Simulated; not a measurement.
# Ba2PdONa2H6, PBE with spin-orbit coupling: a self-consistent calculation at fixed positions

Program: an electronic-structure code (development build), plane waves with its own PAW datasets. The cell is a crystal's, with a point defect. It was generated, and needn't be a real material.

## Input

Lengths are in Å, energies in eV and positions fractional. Keys for the starting density, mixing and convergence are left out.

```yaml
crystal:
  lattice:
    - [3.099733, 5.227341, 0.039786]
    - [-2.791702, 5.049499, -0.046403]
    - [0.086374, -0.003829, 5.831358]
  atoms:
    - { symbol: Ba, position: [0.65459, 0.643417, 0.22231] }
    - { symbol: Ba, position: [0.366582, 0.328327, 0.760971] }
    - { symbol: Pd, position: [0.36401, 0.344971, 0.242385] }
    - { symbol: O, position: [0.648761, 0.677338, 0.709734] }
    - { symbol: Na, position: [0.978673, 0.996553, 0.023977] }
    - { symbol: Na, position: [0.030494, 0.002122, 0.502495] }
    - { symbol: H, position: [0.205032, 0.102267, 0.232929] }
    - { symbol: H, position: [0.816664, 0.335745, 0.732582] }
    - { symbol: H, position: [0.683261, 0.170848, 0.228544] }
    - { symbol: H, position: [0.835903, 0.835838, 0.711731] }
    - { symbol: H, position: [0.164043, 0.662668, 0.248186] }
    - { symbol: H, position: [0.341633, 0.814868, 0.765591] }
kpoints:
  mp_grid: { grid: [4, 4, 3], shift: [0.0, 0.0, 0.0] }
magnetization:
  noncollinear: true
  spin_orbit: true
scf:
  occupations: { method: gaussian, width: 0.1102 }
hamiltonian:
  pseudopotentials: { kind: paw_fr }
  xc: pbe
basis:
  ecutwfc: 420
```

## Result

- Free energy: -22518.7737 eV per cell, -1876.5645 eV per atom (its zero depends on the PAW datasets)
- Energy extrapolated to zero smearing: -22518.7665 eV per cell
- Valence electrons: 68
- k-points at the start of the run: 26
- Spin: spinor wavefunctions, with every site's spin moment under 0.01 μB

Electrons near each atom are the smooth valence density's integral over a sphere (radii in Å: Ba 1.40, Pd 1.40, O 0.95, Na 1.40, H 0.66). The spheres may overlap, only waves up to 11 Å⁻¹ are summed, and the values aren't ionic charges.

| Atom | Electrons |
|---|---|
| Ba 1 | 7.37 |
| Ba 2 | 7.41 |
| Pd 3 | 17.59 |
| O 4 | 5.39 |
| Na 5 | 8.48 |
| Na 6 | 8.43 |
| H 7 | 0.63 |
| H 8 | 0.56 |
| H 9 | 0.71 |
| H 10 | 0.55 |
| H 11 | 0.72 |
| H 12 | 0.56 |

Long-wave Fourier components of the smooth valence density, as its integral over the cell times exp(-iG·r), in electrons:

| h k l | d, Å | Re | Im |
|---|---|---|---|
| 0 0 1 | 5.830 | 0.99 | -11.5 |
| 1 0 0 | 5.241 | -5.37 | -7.14 |
| 1 1 0 | 5.131 | 6.19 | 9.57 |
| 0 1 0 | 4.976 | -1.26 | -8.01 |
| 1 0 1 | 3.947 | -8.57 | 5.68 |
| 1 1 -1 | 3.857 | -9.52 | 3.62 |
| 1 0 -1 | 3.850 | 7.34 | -3.75 |
| 1 1 1 | 3.847 | 9.88 | 3.74 |
| 0 1 -1 | 3.834 | 8.29 | -6.30 |
| 0 1 1 | 3.736 | -9.26 | 3.71 |
| 2 1 0 | 3.038 | 32.7 | -5.09 |
| 1 -1 0 | 2.941 | 33.8 | -2.37 |
| 0 0 2 | 2.915 | -12.7 | -6.73 |
| 1 2 0 | 2.883 | 32.6 | -3.98 |

This state isn't known to be the ground state.
